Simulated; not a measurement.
# AuCd, PBE: a self-consistent calculation at fixed positions

Program: an electronic-structure code (development build), plane waves with its own PAW datasets. The cell is a known structure type with other elements put in, at an estimated volume. It was generated, and needn't be a real material.

## Input

Lengths are in Å, energies in eV and positions fractional. Keys for the starting density, mixing and convergence are left out.

```yaml
crystal:
  lattice:
    - [3.30065, 0.0, 0.0]
    - [0.0, 3.30065, 0.0]
    - [0.0, 0.0, 3.30065]
  atoms:
    - { symbol: Au, position: [0.0, 0.0, 0.0] }
    - { symbol: Cd, position: [0.5, 0.5, 0.5] }
kpoints:
  mp_grid: { grid: [5, 5, 5], shift: [0.5, 0.5, 0.5] }
magnetization:
  spin_polarized: false
scf:
  occupations: { method: fermi_dirac }
  lower_state_search: "off"
hamiltonian:
  pseudopotentials: { kind: paw }
  xc: pbe
basis:
  ecutwfc: 420
```

## Result

- Free energy: -21404.0401 eV per cell, -10702.0200 eV per atom (its zero depends on the PAW datasets)
- Energy extrapolated to zero smearing: -21404.0266 eV per cell
- Valence electrons: 39
- k-points at the start of the run: 10
- Spin: not polarised

Electrons near each atom are the smooth valence density's integral over a sphere (radii in Å: Au 1.40, Cd 1.40). The spheres may overlap, only waves up to 11 Å⁻¹ are summed, and the values aren't ionic charges.

| Atom | Electrons |
|---|---|
| Au 1 | 17.87 |
| Cd 2 | 18.84 |

Long-wave Fourier components of the smooth valence density, as its integral over the cell times exp(-iG·r), in electrons:

| h k l | d, Å | Re | Im |
|---|---|---|---|
| 0 0 1 | 3.301 | -1.61 | 0.00 |
| 0 1 0 | 3.301 | -1.61 | 0.00 |
| 1 0 0 | 3.301 | -1.61 | 0.00 |
| 0 1 1 | 2.334 | 19.8 | 0.00 |
| 0 1 -1 | 2.334 | 19.8 | 0.00 |
| 1 0 1 | 2.334 | 19.8 | 0.00 |
| 1 0 -1 | 2.334 | 19.8 | 0.00 |
| 1 1 0 | 2.334 | 19.8 | 0.00 |
| 1 -1 0 | 2.334 | 19.8 | 0.00 |
| 1 1 1 | 1.906 | -2.22 | 0.00 |
| 1 1 -1 | 1.906 | -2.22 | 0.00 |
| 1 -1 1 | 1.906 | -2.22 | 0.00 |
| 1 -1 -1 | 1.906 | -2.22 | 0.00 |
| 0 0 2 | 1.650 | 11.8 | 0.00 |

This state isn't known to be the ground state.
